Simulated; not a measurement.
# Cr2O6Ca2, PBE +U: a self-consistent calculation at fixed positions

Program: an electronic-structure code (development build), plane waves with its own PAW datasets. The cell is a known structure type with other elements put in, at an estimated volume. It was generated, and needn't be a real material.

## Input

Lengths are in Å, energies in eV and positions fractional. Keys for the starting density, mixing and convergence are left out.

```yaml
crystal:
  lattice:
    - [0.0, 3.88440727, 3.88440727]
    - [3.88440727, 0.0, 3.88440727]
    - [3.88440727, 3.88440727, 0.0]
  symmetry: { detect: false, time_reversal: true }
  atoms:
    - { symbol: Cr, position: [0.0, 0.0, 0.0], spin: 2.0 }
    - { symbol: Cr, position: [0.5, 0.5, 0.5], spin: 2.0 }
    - { symbol: O, position: [0.75, 0.25, 0.25] }
    - { symbol: O, position: [0.25, 0.75, 0.75] }
    - { symbol: O, position: [0.25, 0.75, 0.25] }
    - { symbol: O, position: [0.75, 0.25, 0.75] }
    - { symbol: O, position: [0.25, 0.25, 0.75] }
    - { symbol: O, position: [0.75, 0.75, 0.25] }
    - { symbol: Ca, position: [0.25, 0.25, 0.25] }
    - { symbol: Ca, position: [0.75, 0.75, 0.75] }
kpoints:
  mp_grid: { grid: [4, 4, 4], shift: [0.0, 0.0, 0.0] }
magnetization:
  spin_polarized: true
scf:
  occupations: { method: fermi_dirac }
hamiltonian:
  pseudopotentials: { kind: paw }
  xc: pbe
  hubbard:
    projectors: all-electron-ortho-atomic
    sites: [{ species: Cr, l: d, u_eff: 2.48 }]
basis:
  ecutwfc: 420
```

## Result

- Free energy: -13797.7041 eV per cell, -1379.7704 eV per atom (its zero depends on the PAW datasets)
- Energy extrapolated to zero smearing: -13797.5931 eV per cell
- Valence electrons: 84
- k-points at the start of the run: 36
- Spin: collinear
- Total spin moment of the cell: about 0.0 μB

Electrons near each atom are the smooth valence density's integral over a sphere (radii in Å: Cr 1.40, O 0.95, Ca 1.40). The spheres may overlap, only waves up to 11 Å⁻¹ are summed, and the values aren't ionic charges. The spin moments are the program's own, from other spheres that don't overlap.

| Atom | Electrons | Spin moment, μB |
|---|---|---|
| Cr 1 | 14.35 | 1.86 |
| Cr 2 | 14.35 | -1.86 |
| O 3 | 5.67 | 0.00 |
| O 4 | 5.67 | 0.00 |
| O 5 | 5.67 | 0.00 |
| O 6 | 5.67 | 0.00 |
| O 7 | 5.67 | 0.00 |
| O 8 | 5.67 | 0.00 |
| Ca 9 | 8.32 | 0.00 |
| Ca 10 | 8.32 | 0.00 |

Long-wave Fourier components of the smooth valence density, as the integral over the cell of the density times exp(-iG·r), in electrons:

| h k l | d, Å | Re | Im |
|---|---|---|---|
| 0 1 1 | 3.884 | 17.9 | 0.00 |
| 1 0 1 | 3.884 | 17.9 | 0.00 |
| 1 1 0 | 3.884 | 17.9 | 0.00 |
| 0 1 -1 | 2.747 | 19.2 | 0.00 |
| 1 0 -1 | 2.747 | 19.2 | 0.00 |
| 1 1 2 | 2.747 | 19.2 | 0.00 |
| 1 2 1 | 2.747 | 19.2 | 0.00 |
| 1 -1 0 | 2.747 | 19.2 | 0.00 |
| 2 1 1 | 2.747 | 19.2 | 0.00 |
| 0 0 2 | 2.243 | -14.6 | 0.00 |
| 0 2 0 | 2.243 | -14.6 | 0.00 |
| 2 0 0 | 2.243 | -14.6 | 0.00 |
| 2 2 2 | 2.243 | -14.6 | 0.00 |
| 0 2 2 | 1.942 | 36.8 | 0.00 |

This state isn't known to be the ground state.
